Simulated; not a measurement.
# Se8Be5Bi, BLYP: a self-consistent calculation at fixed positions

Program: an electronic-structure code (development build), plane waves with its own PAW datasets. The cell is a known structure type with other elements put in, then strained and with its atoms displaced. It was generated, and needn't be a real material.

## Input

Lengths are in Å, energies in eV and positions fractional. Keys for the starting density, mixing and convergence are left out.

```yaml
crystal:
  lattice:
    - [0.008089, 3.527134, 0.000972]
    - [9.126565, -1.742525, -0.183009]
    - [2.384777, 0.002768, -8.486691]
  atoms:
    - { symbol: Se, position: [0.902265, 0.82802, 0.678152] }
    - { symbol: Se, position: [0.008975, 0.143676, 0.346622] }
    - { symbol: Be, position: [0.755343, 0.614123, 0.821788] }
    - { symbol: Be, position: [0.232061, 0.415153, 0.156416] }
    - { symbol: Se, position: [0.596444, 0.338874, 0.053287] }
    - { symbol: Se, position: [0.251975, 0.652673, 0.033442] }
    - { symbol: Be, position: [0.161543, 0.320686, 0.489341] }
    - { symbol: Be, position: [0.847464, 0.698652, 0.50374] }
    - { symbol: Se, position: [0.612373, 0.147548, 0.700781] }
    - { symbol: Se, position: [0.476091, 0.818384, 0.328151] }
    - { symbol: Se, position: [0.272447, 0.552775, 0.612698] }
    - { symbol: Se, position: [0.766044, 0.51065, 0.317367] }
    - { symbol: Be, position: [0.478143, 0.02119, 0.469329] }
    - { symbol: Bi, position: [0.993023, 0.968684, 0.032591] }
kpoints:
  mp_grid: { grid: [5, 2, 2], shift: [0.0, 0.5, 0.5] }
magnetization:
  spin_polarized: false
scf:
  occupations: { method: cold, width: 0.0677 }
  lower_state_search: "off"
hamiltonian:
  pseudopotentials: { kind: paw }
  xc: blyp
basis:
  ecutwfc: 420
```

## Result

- Free energy: -56730.2882 eV per cell, -4052.1634 eV per atom (its zero depends on the PAW datasets)
- Energy extrapolated to zero smearing: -56730.2879 eV per cell
- Valence electrons: 153
- k-points at the start of the run: 10
- Spin: not polarised

Electrons near each atom are the smooth valence density's integral over a sphere (radii in Å: Se 1.40, Be 1.31, Bi 1.40). The spheres may overlap, only waves up to 11 Å⁻¹ are summed, and the values aren't ionic charges.

| Atom | Electrons |
|---|---|
| Se 1 | 15.18 |
| Se 2 | 15.22 |
| Be 3 | 1.82 |
| Be 4 | 2.46 |
| Se 5 | 15.14 |
| Se 6 | 14.99 |
| Be 7 | 1.49 |
| Be 8 | 2.24 |
| Se 9 | 14.80 |
| Se 10 | 15.05 |
| Se 11 | 15.09 |
| Se 12 | 14.95 |
| Be 13 | 1.86 |
| Bi 14 | 12.56 |

Long-wave Fourier components of the smooth valence density, as its integral over the cell times exp(-iG·r), in electrons:

| h k l | d, Å | Re | Im |
|---|---|---|---|
| 0 1 0 | 8.741 | -3.22 | 11.4 |
| 0 0 1 | 8.437 | -5.65 | -12.8 |
| 0 1 1 | 7.202 | -5.28 | 4.37 |
| 0 1 -1 | 5.346 | 0.55 | -10.6 |
| 0 2 1 | 4.442 | 5.52 | 7.10 |
| 0 2 0 | 4.370 | 0.32 | -11.0 |
| 0 1 2 | 4.321 | -7.37 | 10.2 |
| 0 0 2 | 4.219 | -3.54 | -15.0 |
| 0 2 2 | 3.601 | 8.37 | 2.75 |
| 0 2 -1 | 3.490 | -9.77 | 14.8 |
| 1 0 0 | 3.461 | -0.49 | 7.36 |
| 1 -1 0 | 3.454 | -2.67 | 4.31 |
| 0 1 -2 | 3.430 | -14.5 | -7.42 |
| 1 0 1 | 3.267 | -1.43 | -4.68 |

This state isn't known to be the ground state.
